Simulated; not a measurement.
# NS2I6Ge, r2SCAN: a self-consistent calculation at fixed positions

Program: an electronic-structure code (development build), plane waves with its own PAW datasets. The cell is a known structure type with other elements put in, then strained and with its atoms displaced. It was generated, and needn't be a real material.

## Input

Lengths are in Å, energies in eV and positions fractional. Keys for the starting density, mixing and convergence are left out.

```yaml
crystal:
  lattice:
    - [-0.061532, 0.089667, 7.621382]
    - [5.05747, -4.405655, 3.719646]
    - [5.052473, 4.32809, -3.800578]
  atoms:
    - { symbol: "N", position: [0.999065, 0.500632, 0.499413] }
    - { symbol: S, position: [0.17309, 0.324024, 0.680382] }
    - { symbol: S, position: [0.820447, 0.681622, 0.318037] }
    - { symbol: I, position: [0.311463, 0.694331, 0.290078] }
    - { symbol: I, position: [0.706529, 0.284814, 0.702211] }
    - { symbol: Ge, position: [0.985728, 0.022099, 0.002687] }
    - { symbol: I, position: [0.238183, 0.155856, 0.179473] }
    - { symbol: I, position: [0.240279, 0.814529, 0.818298] }
    - { symbol: I, position: [0.745323, 0.169735, 0.16745] }
    - { symbol: I, position: [0.759549, 0.823288, 0.817511] }
kpoints:
  mp_grid: { grid: [3, 3, 3], shift: [0.5, 0.5, 0.5] }
magnetization:
  spin_polarized: false
scf:
  occupations: { method: methfessel_paxton, width: 0.28 }
  lower_state_search: "off"
hamiltonian:
  pseudopotentials: { kind: paw }
  xc: r2scan
basis:
  ecutwfc: 500
```

## Result

- Free energy: -51663.9767 eV per cell, -5166.3977 eV per atom (its zero depends on the PAW datasets)
- Energy extrapolated to zero smearing: -51663.9676 eV per cell
- Valence electrons: 133
- k-points at the start of the run: 14
- Spin: not polarised

Electrons near each atom are the smooth valence density's integral over a sphere (radii in Å: N 1.02, S 1.32, I 1.40, Ge 1.40). The spheres may overlap, only waves up to 11 Å⁻¹ are summed, and the values aren't ionic charges.

| Atom | Electrons |
|---|---|
| N 1 | 5.13 |
| S 2 | 5.56 |
| S 3 | 5.50 |
| I 4 | 15.06 |
| I 5 | 15.13 |
| Ge 6 | 13.36 |
| I 7 | 15.19 |
| I 8 | 15.05 |
| I 9 | 15.14 |
| I 10 | 15.08 |

Long-wave Fourier components of the smooth valence density, as its integral over the cell times exp(-iG·r), in electrons:

| h k l | d, Å | Re | Im |
|---|---|---|---|
| 0 1 0 | 6.696 | 23.6 | -0.50 |
| 0 0 1 | 6.598 | 22.1 | 0.32 |
| 1 0 -1 | 6.131 | 29.2 | -1.25 |
| 1 1 0 | 6.039 | 30.1 | 0.35 |
| 1 0 0 | 5.833 | 13.9 | 1.77 |
| 1 1 -1 | 5.701 | 19.3 | 0.04 |
| 0 1 1 | 5.054 | 19.6 | -2.20 |
| 0 1 -1 | 4.410 | 40.1 | -0.67 |
| 1 -1 -1 | 3.862 | 8.62 | 3.59 |
| 2 1 -1 | 3.810 | -2.48 | -4.90 |
| 1 0 -2 | 3.786 | 9.27 | 2.55 |
| 1 1 1 | 3.779 | 8.07 | 0.05 |
| 1 2 0 | 3.778 | 8.53 | -2.77 |
| 1 -1 0 | 3.628 | -8.52 | 3.73 |

This state isn't known to be the ground state.
